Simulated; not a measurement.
# Cl6Cs2Ti, PBE: a self-consistent calculation at fixed positions

Program: an electronic-structure code (development build), plane waves with its own PAW datasets. The cell is a known structure type with other elements put in, then strained and with its atoms displaced. It was generated, and needn't be a real material.

## Input

Lengths are in Å, energies in eV and positions fractional. Keys for the starting density, mixing and convergence are left out.

```yaml
crystal:
  lattice:
    - [0.055224, 5.071759, 5.0178]
    - [5.26101, -0.00934, 5.082364]
    - [5.263229, 5.138542, -0.011559]
  atoms:
    - { symbol: Cl, position: [0.709238, 0.23892, 0.269016] }
    - { symbol: Cl, position: [0.203309, 0.787897, 0.231169] }
    - { symbol: Cl, position: [0.254103, 0.762422, 0.768852] }
    - { symbol: Cl, position: [0.789446, 0.208998, 0.757206] }
    - { symbol: Cl, position: [0.200056, 0.252564, 0.755718] }
    - { symbol: Cl, position: [0.741493, 0.807045, 0.161497] }
    - { symbol: Cs, position: [0.288599, 0.221117, 0.238534] }
    - { symbol: Cs, position: [0.739891, 0.755692, 0.745756] }
    - { symbol: Ti, position: [0.062444, 0.976332, 0.986546] }
kpoints:
  mp_grid: { grid: [3, 3, 3], shift: [0.0, 0.5, 0.5] }
magnetization:
  spin_polarized: false
scf:
  occupations: { method: fermi_dirac }
  lower_state_search: "off"
hamiltonian:
  pseudopotentials: { kind: paw }
  xc: pbe
basis:
  ecutwfc: 420
```

## Result

- Free energy: -20332.9374 eV per cell, -2259.2153 eV per atom (its zero depends on the PAW datasets)
- Energy extrapolated to zero smearing: -20332.9355 eV per cell
- Valence electrons: 72
- k-points at the start of the run: 14
- Spin: not polarised

Electrons near each atom are the smooth valence density's integral over a sphere (radii in Å: Cl 1.28, Cs 1.40, Ti 1.40). The spheres may overlap, only waves up to 11 Å⁻¹ are summed, and the values aren't ionic charges.

| Atom | Electrons |
|---|---|
| Cl 1 | 6.17 |
| Cl 2 | 6.38 |
| Cl 3 | 6.24 |
| Cl 4 | 6.21 |
| Cl 5 | 6.27 |
| Cl 6 | 6.21 |
| Cs 7 | 6.70 |
| Cs 8 | 6.70 |
| Ti 9 | 11.38 |

Long-wave Fourier components of the smooth valence density, as the integral over the cell of the density times exp(-iG·r), in electrons:

| h k l | d, Å | Re | Im |
|---|---|---|---|
| 0 0 1 | 5.957 | 14.7 | 1.73 |
| 0 1 0 | 5.954 | 17.2 | 0.99 |
| 1 1 1 | 5.937 | 14.0 | -1.27 |
| 1 0 0 | 5.854 | 10.3 | -2.99 |
| 0 1 1 | 5.234 | 8.63 | 3.60 |
| 1 0 1 | 5.109 | 8.09 | 1.62 |
| 1 1 0 | 5.055 | 8.89 | -0.54 |
| 1 1 2 | 3.677 | 6.62 | 4.47 |
| 1 2 1 | 3.655 | 7.96 | 0.98 |
| 1 -1 0 | 3.636 | 6.69 | -3.53 |
| 0 1 -1 | 3.621 | 9.70 | 5.34 |
| 1 0 -1 | 3.617 | 7.38 | -6.51 |
| 2 1 1 | 3.567 | 7.09 | -8.20 |
| 1 2 2 | 3.153 | 4.65 | 0.73 |

This state isn't known to be the ground state.
